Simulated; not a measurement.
# Nd2V4, PBE +U: a self-consistent calculation at fixed positions

Program: an electronic-structure code (development build), plane waves with its own PAW datasets. The cell is a known structure type with other elements put in, at an estimated volume. It was generated, and needn't be a real material.

## Input

Lengths are in Å, energies in eV and positions fractional. Keys for the starting density, mixing and convergence are left out.

```yaml
crystal:
  lattice:
    - [0.0, 3.72846416, 3.72846416]
    - [3.72846416, 0.0, 3.72846416]
    - [3.72846416, 3.72846416, 0.0]
  atoms:
    - { symbol: Nd, position: [0.0, 0.0, 0.0], spin: 3.0 }
    - { symbol: Nd, position: [0.25, 0.25, 0.25], spin: 3.0 }
    - { symbol: V, position: [0.625, 0.625, 0.625], spin: 2.0 }
    - { symbol: V, position: [0.125, 0.625, 0.625], spin: 2.0 }
    - { symbol: V, position: [0.625, 0.625, 0.125], spin: 2.0 }
    - { symbol: V, position: [0.625, 0.125, 0.625], spin: 2.0 }
kpoints:
  mp_grid: { grid: [4, 4, 4], shift: [0.0, 0.0, 0.0] }
magnetization:
  spin_polarized: true
scf:
  occupations: { method: gaussian, width: 0.1887 }
hamiltonian:
  pseudopotentials: { kind: paw }
  xc: pbe
  hubbard:
    projectors: all-electron-ortho-atomic
    sites:
      - { species: Nd, l: f, u_eff: 6.59 }
      - { species: V, l: d, u_eff: 2.02 }
basis:
  ecutwfc: 420
```

## Result

- Free energy: -26298.7127 eV per cell, -4383.1188 eV per atom (its zero depends on the PAW datasets)
- Energy extrapolated to zero smearing: -26298.6575 eV per cell
- Valence electrons: 80
- k-points at the start of the run: 36 (the crystal's symmetry wasn't imposed)
- Spin: collinear
- Total spin moment of the cell: about 6.4 μB

Electrons near each atom are the smooth valence density's integral over a sphere (radii in Å: Nd 1.40, V 1.40). The spheres may overlap, only waves up to 11 Å⁻¹ are summed, and the values aren't ionic charges. The spin moments are the program's own, from other spheres that don't overlap.

| Atom | Electrons | Spin moment, μB |
|---|---|---|
| Nd 1 | 11.84 | 3.07 |
| Nd 2 | 11.85 | 3.07 |
| V 3 | 12.44 | -2.15 |
| V 4 | 12.42 | 2.13 |
| V 5 | 12.44 | -2.15 |
| V 6 | 12.42 | 2.13 |

Long-wave Fourier components of the smooth valence density, as its integral over the cell times exp(-iG·r), in electrons:

| h k l | d, Å | Re | Im |
|---|---|---|---|
| 0 1 0 | 4.305 | -5.22 | 5.22 |
| 1 0 0 | 4.305 | -5.22 | 5.22 |
| 0 0 1 | 4.305 | -5.21 | 5.21 |
| 1 1 1 | 4.305 | -5.21 | -5.21 |
| 1 -1 0 | 2.636 | 10.8 | 0.00 |
| 0 1 -1 | 2.636 | 10.9 | 0.00 |
| 1 0 -1 | 2.636 | 10.9 | 0.00 |
| 1 2 1 | 2.636 | 10.9 | 0.00 |
| 2 1 1 | 2.636 | 10.9 | 0.00 |
| 1 1 2 | 2.636 | 10.8 | 0.00 |
| 1 2 0 | 2.248 | 13.2 | 13.2 |
| 1 -1 1 | 2.248 | 13.2 | -13.2 |
| 1 -1 -1 | 2.248 | 13.3 | 13.3 |
| 2 1 0 | 2.248 | 13.2 | 13.2 |

This state isn't known to be the ground state. An open f shell has many self-consistent states, and a run often ends in a higher one.
